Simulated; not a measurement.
# Ag5Ba2LaS6, r2SCAN: a self-consistent calculation at fixed positions

Program: an electronic-structure code (development build), plane waves with its own PAW datasets. The cell is strained, with displaced atoms. It was generated, and needn't be a real material.

## Input

Lengths are in Å, energies in eV and positions fractional. Keys for the starting density, mixing and convergence are left out.

```yaml
crystal:
  lattice:
    - [0.050287, 4.32307, 0.05532]
    - [6.805512, -2.07884, -0.067241]
    - [0.98708, -0.134981, -11.188745]
  atoms:
    - { symbol: Ag, position: [0.990256, 0.057122, 0.755843] }
    - { symbol: Ag, position: [0.963636, 0.985267, 0.264871] }
    - { symbol: Ag, position: [0.971382, 0.995249, 0.001424] }
    - { symbol: Ba, position: [0.296476, 0.525185, 0.291597] }
    - { symbol: Ba, position: [0.77912, 0.510335, 0.704733] }
    - { symbol: La, position: [0.493879, 0.006774, 0.518901] }
    - { symbol: S, position: [0.141446, 0.331915, 0.908304] }
    - { symbol: S, position: [0.803465, 0.693766, 0.090703] }
    - { symbol: S, position: [0.162349, 0.256877, 0.561738] }
    - { symbol: S, position: [0.811184, 0.702825, 0.445891] }
    - { symbol: Ag, position: [0.374201, 0.683291, 0.969075] }
    - { symbol: Ag, position: [0.620218, 0.290217, 0.046871] }
    - { symbol: S, position: [0.423208, 0.835136, 0.742417] }
    - { symbol: S, position: [0.622785, 0.157905, 0.255689] }
kpoints:
  mp_grid: { grid: [4, 3, 2], shift: [0.5, 0.0, 0.5] }
magnetization:
  spin_polarized: false
scf:
  occupations: { method: methfessel_paxton, width: 0.0357 }
  lower_state_search: "off"
hamiltonian:
  pseudopotentials: { kind: paw }
  xc: r2scan
basis:
  ecutwfc: 500
```

## Result

- Free energy: -61664.0219 eV per cell, -4404.5730 eV per atom (its zero depends on the PAW datasets)
- Energy extrapolated to zero smearing: -61664.0219 eV per cell
- Valence electrons: 162
- k-points at the start of the run: 12
- Spin: not polarised

Electrons near each atom are the smooth valence density's integral over a sphere (radii in Å: Ag 1.40, Ba 1.40, La 1.40, S 1.32). The spheres may overlap, only waves up to 11 Å⁻¹ are summed, and the values aren't ionic charges.

| Atom | Electrons |
|---|---|
| Ag 1 | 18.11 |
| Ag 2 | 18.24 |
| Ag 3 | 18.28 |
| Ba 4 | 7.36 |
| Ba 5 | 7.36 |
| La 6 | 8.20 |
| S 7 | 5.41 |
| S 8 | 5.60 |
| S 9 | 5.45 |
| S 10 | 5.38 |
| Ag 11 | 18.16 |
| Ag 12 | 18.04 |
| S 13 | 5.44 |
| S 14 | 5.57 |

Long-wave Fourier components of the smooth valence density, as the integral over the cell of the density times exp(-iG·r), in electrons:

| h k l | d, Å | Re | Im |
|---|---|---|---|
| 0 0 1 | 11.180 | 36.5 | -0.50 |
| 0 1 0 | 6.799 | 32.2 | -3.31 |
| 0 1 1 | 6.068 | -0.83 | -0.56 |
| 0 0 2 | 5.590 | 10.3 | -1.48 |
| 0 1 -1 | 5.581 | -1.34 | 0.31 |
| 0 1 2 | 4.532 | -26.1 | 4.84 |
| 1 0 0 | 4.149 | 17.4 | 8.58 |
| 0 1 -2 | 4.131 | -2.73 | 3.03 |
| 1 -1 0 | 4.088 | 28.6 | 12.9 |
| 1 -1 -1 | 3.906 | 13.8 | 7.32 |
| 1 0 1 | 3.895 | 7.51 | 5.27 |
| 1 0 -1 | 3.885 | -9.34 | -1.22 |
| 1 -1 1 | 3.775 | -3.16 | 2.78 |
| 0 0 3 | 3.727 | 36.3 | -1.73 |

This state isn't known to be the ground state.
